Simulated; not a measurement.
# Lu8Zn8, PBE: a self-consistent calculation at fixed positions

Program: an electronic-structure code (development build), plane waves with its own PAW datasets. The cell is a crystal's, with a point defect. It was generated, and needn't be a real material.

## Input

Lengths are in Å, energies in eV and positions fractional. Keys for the starting density, mixing and convergence are left out.

```yaml
crystal:
  lattice:
    - [7.280261, 0.028959, -0.004529]
    - [3.666825, 7.184092, 3.552967]
    - [-0.004529, -0.000191, 7.110844]
  atoms:
    - { symbol: Lu, position: [0.018365, 0.984665, 0.012757] }
    - { symbol: Lu, position: [0.528964, 0.979917, 0.000991] }
    - { symbol: Lu, position: [0.486383, 0.008448, 0.505047] }
    - { symbol: Lu, position: [0.265933, 0.485959, 0.259476] }
    - { symbol: Lu, position: [0.968563, 0.001634, 0.512095] }
    - { symbol: Lu, position: [0.77092, 0.487643, 0.268815] }
    - { symbol: Zn, position: [0.734434, 0.487865, 0.772327] }
    - { symbol: Lu, position: [0.278343, 0.484929, 0.761907] }
    - { symbol: Zn, position: [0.109283, 0.28499, 0.102861] }
    - { symbol: Zn, position: [0.651014, 0.242178, 0.11461] }
    - { symbol: Zn, position: [0.608761, 0.250163, 0.665367] }
    - { symbol: Lu, position: [0.386769, 0.741956, 0.36667] }
    - { symbol: Zn, position: [0.097315, 0.277095, 0.612729] }
    - { symbol: Zn, position: [0.854736, 0.764641, 0.388061] }
    - { symbol: Zn, position: [0.880848, 0.737993, 0.872559] }
    - { symbol: Zn, position: [0.368036, 0.741258, 0.885381] }
kpoints:
  mp_grid: { grid: [3, 3, 3], shift: [0.0, 0.0, 0.0] }
magnetization:
  spin_polarized: false
scf:
  occupations: { method: fermi_dirac }
  lower_state_search: "off"
hamiltonian:
  pseudopotentials: { kind: paw }
  xc: pbe
basis:
  ecutwfc: 420
```

## Result

- Free energy: -144413.6317 eV per cell, -9025.8520 eV per atom (its zero depends on the PAW datasets)
- Energy extrapolated to zero smearing: -144413.4030 eV per cell
- Valence electrons: 296
- k-points at the start of the run: 14
- Spin: not polarised

Electrons near each atom are the smooth valence density's integral over a sphere (radii in Å: Lu 1.40, Zn 1.40). The spheres may overlap, only waves up to 11 Å⁻¹ are summed, and the values aren't ionic charges.

| Atom | Electrons |
|---|---|
| Lu 1 | 22.84 |
| Lu 2 | 22.83 |
| Lu 3 | 22.81 |
| Lu 4 | 22.85 |
| Lu 5 | 22.79 |
| Lu 6 | 22.83 |
| Zn 7 | 11.01 |
| Lu 8 | 22.85 |
| Zn 9 | 11.14 |
| Zn 10 | 11.21 |
| Zn 11 | 11.27 |
| Lu 12 | 23.03 |
| Zn 13 | 11.18 |
| Zn 14 | 11.16 |
| Zn 15 | 11.18 |
| Zn 16 | 11.19 |

Long-wave Fourier components of the smooth valence density, as its integral over the cell times exp(-iG·r), in electrons:

| h k l | d, Å | Re | Im |
|---|---|---|---|
| 0 1 0 | 7.170 | 6.44 | 9.06 |
| 1 1 0 | 6.513 | 9.71 | 8.47 |
| 1 0 0 | 6.471 | -11.8 | -11.6 |
| 0 0 1 | 6.371 | -5.27 | -17.2 |
| 0 1 1 | 6.370 | 10.5 | 7.01 |
| 1 0 -1 | 5.090 | 0.53 | 1.82 |
| 1 1 1 | 5.084 | -21.3 | 3.11 |
| 1 1 -1 | 4.162 | 18.7 | 6.48 |
| 1 2 1 | 4.158 | 16.2 | -19.4 |
| 1 -1 -1 | 4.139 | -2.33 | -13.9 |
| 1 0 1 | 4.136 | 9.43 | 2.33 |
| 1 2 0 | 4.010 | 8.73 | 5.05 |
| 1 -1 0 | 3.981 | -5.02 | 27.0 |
| 0 1 -1 | 3.967 | -10.1 | -13.1 |

This state isn't known to be the ground state.
